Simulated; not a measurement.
# N3O6CdRb, r2SCAN: a self-consistent calculation at fixed positions

Program: an electronic-structure code (development build), plane waves with its own PAW datasets. The cell is a known structure type with other elements put in, at an estimated volume. It was generated, and needn't be a real material.

## Input

Lengths are in Å, energies in eV and positions fractional. Keys for the starting density, mixing and convergence are left out.

```yaml
crystal:
  lattice:
    - [3.84864, 2.22201, 3.125511]
    - [-3.84864, 2.22201, 3.125511]
    - [0.0, -4.444031, 3.125511]
  atoms:
    - { symbol: "N", position: [0.0395, 0.0897, 0.4851] }
    - { symbol: "N", position: [0.4851, 0.0395, 0.0897] }
    - { symbol: "N", position: [0.0897, 0.4851, 0.0395] }
    - { symbol: O, position: [0.8699, 0.0041, 0.6095] }
    - { symbol: O, position: [0.6095, 0.8699, 0.0041] }
    - { symbol: O, position: [0.0041, 0.6095, 0.8699] }
    - { symbol: Cd, position: [0.0194, 0.0193, 0.0194] }
    - { symbol: O, position: [0.2497, 0.0769, 0.5715] }
    - { symbol: O, position: [0.5715, 0.2497, 0.0769] }
    - { symbol: O, position: [0.0769, 0.5715, 0.2497] }
    - { symbol: Rb, position: [0.5553, 0.5552, 0.5553] }
kpoints:
  mp_grid: { grid: [4, 4, 4], shift: [0.5, 0.5, 0.5] }
magnetization:
  spin_polarized: false
scf:
  occupations: { method: methfessel_paxton, width: 0.1053 }
  lower_state_search: "off"
hamiltonian:
  pseudopotentials: { kind: paw }
  xc: r2scan
basis:
  ecutwfc: 500
```

## Result

- Free energy: -16103.3204 eV per cell, -1463.9382 eV per atom (its zero depends on the PAW datasets)
- Energy extrapolated to zero smearing: -16103.3204 eV per cell
- Valence electrons: 80
- k-points at the start of the run: 32
- Spin: not polarised

Electrons near each atom are the smooth valence density's integral over a sphere (radii in Å: N 1.02, O 0.95, Cd 1.40, Rb 1.40). The spheres may overlap, only waves up to 11 Å⁻¹ are summed, and the values aren't ionic charges.

| Atom | Electrons |
|---|---|
| N 1 | 6.14 |
| N 2 | 6.14 |
| N 3 | 6.14 |
| O 4 | 6.02 |
| O 5 | 6.02 |
| O 6 | 6.02 |
| Cd 7 | 18.51 |
| O 8 | 5.99 |
| O 9 | 5.99 |
| O 10 | 5.99 |
| Rb 11 | 7.44 |

Long-wave Fourier components of the smooth valence density, as the integral over the cell of the density times exp(-iG·r), in electrons:

| h k l | d, Å | Re | Im |
|---|---|---|---|
| 0 0 1 | 5.433 | 19.2 | -1.90 |
| 0 1 0 | 5.433 | 19.2 | -1.89 |
| 1 0 0 | 5.433 | 19.2 | -1.90 |
| 0 1 -1 | 3.849 | 12.3 | -0.91 |
| 1 0 -1 | 3.849 | 12.3 | 0.92 |
| 1 -1 0 | 3.849 | 12.3 | -0.94 |
| 1 0 1 | 3.835 | 6.24 | 2.55 |
| 0 1 1 | 3.835 | 6.24 | 2.56 |
| 1 1 0 | 3.835 | 6.24 | 2.56 |
| 1 -1 1 | 3.140 | -6.85 | 7.27 |
| 1 -1 -1 | 3.140 | -6.85 | -7.28 |
| 1 1 -1 | 3.140 | -6.85 | 7.28 |
| 1 1 1 | 3.126 | 0.76 | 11.5 |
| 0 0 2 | 2.716 | 26.7 | -15.3 |

This state isn't known to be the ground state.
